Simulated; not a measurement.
# Sr2GaTaO6, r2SCAN: a self-consistent calculation at fixed positions

Program: an electronic-structure code (development build), plane waves with its own PAW datasets. The cell is strained, with displaced atoms. It was generated, and needn't be a real material.

## Input

Lengths are in Å, energies in eV and positions fractional. Keys for the starting density, mixing and convergence are left out.

```yaml
crystal:
  lattice:
    - [0.078311, 5.488372, -0.219157]
    - [5.468478, 0.078311, 0.015216]
    - [2.762621, 2.938507, -3.815553]
  atoms:
    - { symbol: Sr, position: [0.766606, 0.257779, 0.473893] }
    - { symbol: Sr, position: [0.257781, 0.742852, 0.497579] }
    - { symbol: Ga, position: [0.993454, 0.002462, 0.007659] }
    - { symbol: Ta, position: [0.507514, 0.513872, 0.977636] }
    - { symbol: O, position: [0.249254, 0.239358, 0.514419] }
    - { symbol: O, position: [0.757316, 0.75874, 0.477266] }
    - { symbol: O, position: [0.233965, 0.249243, 0.015439] }
    - { symbol: O, position: [0.272898, 0.774877, 0.988902] }
    - { symbol: O, position: [0.759156, 0.736704, 0.000831] }
    - { symbol: O, position: [0.75749, 0.236371, 0.989218] }
kpoints:
  mp_grid: { grid: [4, 4, 5], shift: [0.0, 0.5, 0.5] }
magnetization:
  spin_polarized: false
scf:
  occupations: { method: fermi_dirac }
  lower_state_search: "off"
hamiltonian:
  pseudopotentials: { kind: paw }
  xc: r2scan
basis:
  ecutwfc: 500
```

## Result

- Free energy: -24269.5039 eV per cell, -2426.9504 eV per atom (its zero depends on the PAW datasets)
- Energy extrapolated to zero smearing: -24269.5039 eV per cell
- Valence electrons: 82
- k-points at the start of the run: 40
- Spin: not polarised

Electrons near each atom are the smooth valence density's integral over a sphere (radii in Å: Sr 1.40, Ga 1.40, Ta 1.40, O 0.95). The spheres may overlap, only waves up to 11 Å⁻¹ are summed, and the values aren't ionic charges.

| Atom | Electrons |
|---|---|
| Sr 1 | 8.14 |
| Sr 2 | 8.12 |
| Ga 3 | 14.15 |
| Ta 4 | 12.34 |
| O 5 | 5.87 |
| O 6 | 5.98 |
| O 7 | 5.86 |
| O 8 | 5.88 |
| O 9 | 5.84 |
| O 10 | 5.88 |

Long-wave Fourier components of the smooth valence density, as its integral over the cell times exp(-iG·r), in electrons:

| h k l | d, Å | Re | Im |
|---|---|---|---|
| 1 0 1 | 4.585 | 3.03 | -0.81 |
| 0 1 0 | 4.415 | 2.54 | 0.47 |
| 0 1 1 | 4.383 | 2.20 | -1.06 |
| 1 0 0 | 4.239 | 2.64 | 0.85 |
| 1 1 1 | 3.925 | 16.4 | -0.98 |
| 1 -1 0 | 3.813 | 16.5 | 1.90 |
| 0 0 1 | 3.704 | 16.4 | -0.49 |
| 1 1 2 | 2.769 | 14.0 | 1.15 |
| 1 -1 1 | 2.743 | 14.0 | 0.56 |
| 2 0 1 | 2.736 | 14.1 | 1.03 |
| 0 2 1 | 2.733 | 14.2 | -0.15 |
| 1 1 0 | 2.625 | 13.1 | -2.63 |
| 1 -1 -1 | 2.578 | 12.9 | 0.82 |
| 2 1 2 | 2.400 | 1.96 | -0.58 |

This state isn't known to be the ground state.
